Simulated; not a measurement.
# NaBr6YRb2, PBE with spin-orbit coupling: a self-consistent calculation at fixed positions

Program: an electronic-structure code (development build), plane waves with its own PAW datasets. The cell is a known structure type with other elements put in, at an estimated volume. It was generated, and needn't be a real material.

## Input

Lengths are in Å, energies in eV and positions fractional. Keys for the starting density, mixing and convergence are left out.

```yaml
crystal:
  lattice:
    - [0.0, 5.702287, 5.702287]
    - [5.702287, 0.0, 5.702287]
    - [5.702287, 5.702287, 0.0]
  atoms:
    - { symbol: Na, position: [0.5, 0.5, 0.5] }
    - { symbol: Br, position: [0.7554, 0.2446, 0.2446] }
    - { symbol: Br, position: [0.2446, 0.7554, 0.2446] }
    - { symbol: Br, position: [0.2446, 0.7554, 0.7554] }
    - { symbol: Br, position: [0.7554, 0.2446, 0.7554] }
    - { symbol: Br, position: [0.2446, 0.2446, 0.7554] }
    - { symbol: Br, position: [0.7554, 0.7554, 0.2446] }
    - { symbol: "Y", position: [0.0, 0.0, 0.0] }
    - { symbol: Rb, position: [0.25, 0.25, 0.25] }
    - { symbol: Rb, position: [0.75, 0.75, 0.75] }
kpoints:
  mp_grid: { grid: [3, 3, 3], shift: [0.0, 0.0, 0.0] }
magnetization:
  noncollinear: true
  spin_orbit: true
scf:
  occupations: { method: gaussian, width: 0.1184 }
hamiltonian:
  pseudopotentials: { kind: paw_fr }
  xc: pbe
basis:
  ecutwfc: 420
```

## Result

- Free energy: -28590.9021 eV per cell, -2859.0902 eV per atom (its zero depends on the PAW datasets)
- Energy extrapolated to zero smearing: -28590.9021 eV per cell
- Valence electrons: 80
- k-points at the start of the run: 4
- Spin: spinor wavefunctions, with every site's spin moment under 0.01 μB

Electrons near each atom are the smooth valence density's integral over a sphere (radii in Å: Na 1.40, Br 1.40, Y 1.40, Rb 1.40). The spheres may overlap, only waves up to 11 Å⁻¹ are summed, and the values aren't ionic charges.

| Atom | Electrons |
|---|---|
| Na 1 | 8.25 |
| Br 2 | 6.12 |
| Br 3 | 6.12 |
| Br 4 | 6.12 |
| Br 5 | 6.12 |
| Br 6 | 6.12 |
| Br 7 | 6.12 |
| Y 8 | 8.79 |
| Rb 9 | 7.42 |
| Rb 10 | 7.42 |

Long-wave Fourier components of the smooth valence density, as its integral over the cell times exp(-iG·r), in electrons:

| h k l | d, Å | Re | Im |
|---|---|---|---|
| 0 0 1 | 6.584 | 1.98 | 0.00 |
| 0 1 0 | 6.584 | 1.98 | 0.00 |
| 1 0 0 | 6.584 | 1.98 | 0.00 |
| 1 1 1 | 6.584 | 1.98 | 0.00 |
| 0 1 1 | 5.702 | 13.8 | 0.00 |
| 1 0 1 | 5.702 | 13.8 | 0.00 |
| 1 1 0 | 5.702 | 13.8 | 0.00 |
| 0 1 -1 | 4.032 | 16.5 | 0.00 |
| 1 0 -1 | 4.032 | 16.5 | 0.00 |
| 1 1 2 | 4.032 | 16.5 | 0.00 |
| 1 2 1 | 4.032 | 16.5 | 0.00 |
| 1 -1 0 | 4.032 | 16.5 | 0.00 |
| 2 1 1 | 4.032 | 16.5 | 0.00 |
| 0 1 2 | 3.439 | -1.27 | 0.00 |

This state isn't known to be the ground state.
